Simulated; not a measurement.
# Li4Fe2Si2O8, a composed functional: a self-consistent calculation at fixed positions

Program: an electronic-structure code (development build), plane waves with its own PAW datasets. The cell is strained, with displaced atoms. It was generated, and needn't be a real material.

## Input

Lengths are in Å, energies in eV and positions fractional. Keys for the starting density, mixing and convergence are left out.

```yaml
crystal:
  lattice:
    - [6.457793, 0.007437, 0.075833]
    - [0.00634, 5.270465, 0.068683]
    - [0.060063, 0.063815, 4.938031]
  atoms:
    - { symbol: Li, position: [0.246693, 0.327658, 0.026701] }
    - { symbol: Li, position: [0.262333, 0.638142, 0.466233] }
    - { symbol: Li, position: [0.769618, 0.313124, 0.030316] }
    - { symbol: Li, position: [0.748208, 0.723031, 0.497506] }
    - { symbol: Fe, position: [0.518049, 0.805031, 0.006317] }
    - { symbol: Fe, position: [0.985713, 0.164941, 0.490248] }
    - { symbol: Si, position: [0.024384, 0.766234, 0.038475] }
    - { symbol: Si, position: [0.483042, 0.189131, 0.483725] }
    - { symbol: O, position: [0.239969, 0.691145, 0.910557] }
    - { symbol: O, position: [0.290027, 0.293465, 0.41274] }
    - { symbol: O, position: [0.775571, 0.675744, 0.901264] }
    - { symbol: O, position: [0.708539, 0.27022, 0.39045] }
    - { symbol: O, position: [0.970987, 0.142524, 0.978496] }
    - { symbol: O, position: [0.502618, 0.864943, 0.43898] }
    - { symbol: O, position: [0.492374, 0.166946, 0.828551] }
    - { symbol: O, position: [0.992005, 0.814127, 0.312779] }
kpoints:
  mp_grid: { grid: [3, 4, 4], shift: [0.0, 0.5, 0.0] }
magnetization:
  spin_polarized: false
scf:
  occupations: { method: fermi_dirac, width: 0.0958 }
  lower_state_search: "off"
hamiltonian:
  pseudopotentials: { kind: paw }
  xc:
    exchange: { pbe: { weight: 1.0, kappa: 0.516, mu: 0.1914 } }
    correlation: lda
basis:
  ecutwfc: 420
```

## Result

- Free energy: -15678.7733 eV per cell, -979.9233 eV per atom (its zero depends on the PAW datasets)
- Energy extrapolated to zero smearing: -15678.5442 eV per cell
- Valence electrons: 100
- k-points at the start of the run: 24
- Spin: not polarised

Electrons near each atom are the smooth valence density's integral over a sphere (radii in Å: Li 1.40, Fe 1.40, Si 1.40, O 0.95). The spheres may overlap, only waves up to 11 Å⁻¹ are summed, and the values aren't ionic charges.

| Atom | Electrons |
|---|---|
| Li 1 | 3.54 |
| Li 2 | 3.51 |
| Li 3 | 4.82 |
| Li 4 | 3.89 |
| Fe 5 | 15.77 |
| Fe 6 | 15.45 |
| Si 7 | 7.21 |
| Si 8 | 8.06 |
| O 9 | 5.88 |
| O 10 | 6.06 |
| O 11 | 5.75 |
| O 12 | 5.91 |
| O 13 | 5.66 |
| O 14 | 5.79 |
| O 15 | 5.76 |
| O 16 | 6.06 |

Long-wave Fourier components of the smooth valence density, as its integral over the cell times exp(-iG·r), in electrons:

| h k l | d, Å | Re | Im |
|---|---|---|---|
| 1 0 0 | 6.456 | -1.57 | 3.38 |
| 0 1 0 | 5.269 | 14.6 | 0.37 |
| 0 0 1 | 4.936 | 1.01 | -5.29 |
| 1 1 0 | 4.086 | 0.89 | -12.2 |
| 1 -1 0 | 4.079 | 1.04 | 18.5 |
| 1 0 1 | 3.967 | -12.8 | -4.10 |
| 1 0 -1 | 3.877 | -13.6 | 6.08 |
| 0 1 1 | 3.650 | -4.77 | 20.5 |
| 0 1 -1 | 3.557 | -2.90 | 23.4 |
| 2 0 0 | 3.228 | 18.6 | 3.34 |
| 1 1 1 | 3.203 | -5.73 | -7.22 |
| 1 -1 -1 | 3.152 | -7.78 | 2.91 |
| 1 -1 1 | 3.136 | -4.95 | -1.10 |
| 1 1 -1 | 3.094 | -7.00 | 0.33 |

This state isn't known to be the ground state.
